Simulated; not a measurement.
# C2BH5, PBE: a self-consistent calculation at fixed positions

Program: an electronic-structure code (development build), plane waves with its own PAW datasets. The system is an isolated atom, molecule or cluster in a periodic box.

## Input

Lengths are in Å, energies in eV and positions fractional. Keys for the starting density, mixing and convergence are left out.

```yaml
crystal:
  lattice:
    - [9.55415, 0.0, 0.0]
    - [0.0, 11.327, 0.0]
    - [0.0, 0.0, 10.339486]
  atoms:
    - { symbol: C, position: [0.422237881, 0.384725155, 0.456422944] }
    - { symbol: B, position: [0.468582063, 0.491395958, 0.497175846] }
    - { symbol: C, position: [0.516116912, 0.613168089, 0.551750524] }
    - { symbol: H, position: [0.450479339, 0.364285379, 0.35142939] }
    - { symbol: H, position: [0.380316336, 0.320790985, 0.514692172] }
    - { symbol: H, position: [0.619683664, 0.645153056, 0.493199358] }
    - { symbol: H, position: [0.441214718, 0.679209015, 0.528566741] }
    - { symbol: H, position: [0.527382036, 0.615367249, 0.64857061] }
kpoints:
  mp_grid: { grid: [1, 1, 1], shift: [0.0, 0.0, 0.0] }
magnetization:
  spin_polarized: false
scf:
  occupations: { method: fixed }
  lower_state_search: "off"
hamiltonian:
  pseudopotentials: { kind: paw }
  xc: pbe
basis:
  ecutwfc: 420
```

## Result

- Free energy: -735.8505 eV per cell, -91.9813 eV per atom (its zero depends on the PAW datasets)
- Valence electrons: 16
- k-points at the start of the run: 1
- Spin: not polarised

Electrons near each atom are the smooth valence density's integral over a sphere (radii in Å: C 1.06, B 1.15, H 0.66). The spheres may overlap, only waves up to 11 Å⁻¹ are summed, and the values aren't ionic charges.

| Atom | Electrons |
|---|---|
| C 1 | 4.52 |
| B 2 | 3.48 |
| C 3 | 4.59 |
| H 4 | 0.78 |
| H 5 | 0.93 |
| H 6 | 0.72 |
| H 7 | 0.90 |
| H 8 | 0.97 |

Long-wave Fourier components of the smooth valence density, as its integral over the cell times exp(-iG·r), in electrons:

| h k l | d, Å | Re | Im |
|---|---|---|---|
| 0 1 0 | 11.327 | -11.4 | 0.34 |
| 0 0 1 | 10.339 | -14.2 | 0.31 |
| 1 0 0 | 9.554 | -13.9 | -2.45 |
| 0 1 1 | 7.636 | 7.61 | -0.54 |
| 0 1 -1 | 7.636 | 12.7 | -0.11 |
| 1 1 0 | 7.303 | 7.55 | 1.04 |
| 1 -1 0 | 7.303 | 12.5 | 2.34 |
| 1 0 1 | 7.017 | 11.4 | 1.78 |
| 1 0 -1 | 7.017 | 13.2 | 2.68 |
| 1 1 1 | 5.965 | -3.71 | -0.27 |
| 1 1 -1 | 5.965 | -9.65 | -1.60 |
| 1 -1 1 | 5.965 | -12.7 | -2.15 |
| 1 -1 -1 | 5.965 | -9.42 | -2.12 |
| 0 2 0 | 5.663 | 1.98 | -0.39 |

This state isn't known to be the ground state.
